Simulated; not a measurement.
# LaSn3, r2SCAN: a self-consistent calculation at fixed positions

Program: an electronic-structure code (development build), plane waves with its own PAW datasets. The cell is a known structure type with other elements put in, at an estimated volume. It was generated, and needn't be a real material.

## Input

Lengths are in Å, energies in eV and positions fractional. Keys for the starting density, mixing and convergence are left out.

```yaml
crystal:
  lattice:
    - [4.758183, 0.0, 0.0]
    - [0.0, 4.758183, 0.0]
    - [0.0, 0.0, 4.758183]
  atoms:
    - { symbol: La, position: [0.0, 0.0, 0.0] }
    - { symbol: Sn, position: [0.0, 0.5, 0.5] }
    - { symbol: Sn, position: [0.5, 0.0, 0.5] }
    - { symbol: Sn, position: [0.5, 0.5, 0.0] }
kpoints:
  mp_grid: { grid: [4, 4, 4], shift: [0.0, 0.0, 0.0] }
magnetization:
  spin_polarized: false
scf:
  occupations: { method: fermi_dirac, width: 0.0678 }
  lower_state_search: "off"
hamiltonian:
  pseudopotentials: { kind: paw }
  xc: r2scan
basis:
  ecutwfc: 500
```

## Result

- Free energy: -24382.7765 eV per cell, -6095.6941 eV per atom (its zero depends on the PAW datasets)
- Energy extrapolated to zero smearing: -24382.7552 eV per cell
- Valence electrons: 53
- k-points at the start of the run: 10
- Spin: not polarised

Electrons near each atom are the smooth valence density's integral over a sphere (radii in Å: La 1.40, Sn 1.40). The spheres may overlap, only waves up to 11 Å⁻¹ are summed, and the values aren't ionic charges.

| Atom | Electrons |
|---|---|
| La 1 | 8.25 |
| Sn 2 | 12.22 |
| Sn 3 | 12.22 |
| Sn 4 | 12.22 |

Long-wave Fourier components of the smooth valence density, as its integral over the cell times exp(-iG·r), in electrons:

| h k l | d, Å | Re | Im |
|---|---|---|---|
| 0 0 1 | 4.758 | -3.93 | 0.00 |
| 0 1 0 | 4.758 | -3.93 | 0.00 |
| 1 0 0 | 4.758 | -3.93 | 0.00 |
| 0 1 1 | 3.365 | -4.26 | 0.00 |
| 0 1 -1 | 3.365 | -4.26 | 0.00 |
| 1 0 1 | 3.365 | -4.26 | 0.00 |
| 1 0 -1 | 3.365 | -4.26 | 0.00 |
| 1 1 0 | 3.365 | -4.26 | 0.00 |
| 1 -1 0 | 3.365 | -4.26 | 0.00 |
| 1 1 1 | 2.747 | 25.8 | 0.00 |
| 1 1 -1 | 2.747 | 25.8 | 0.00 |
| 1 -1 1 | 2.747 | 25.8 | 0.00 |
| 1 -1 -1 | 2.747 | 25.8 | 0.00 |
| 0 0 2 | 2.379 | 21.7 | 0.00 |

This state isn't known to be the ground state.
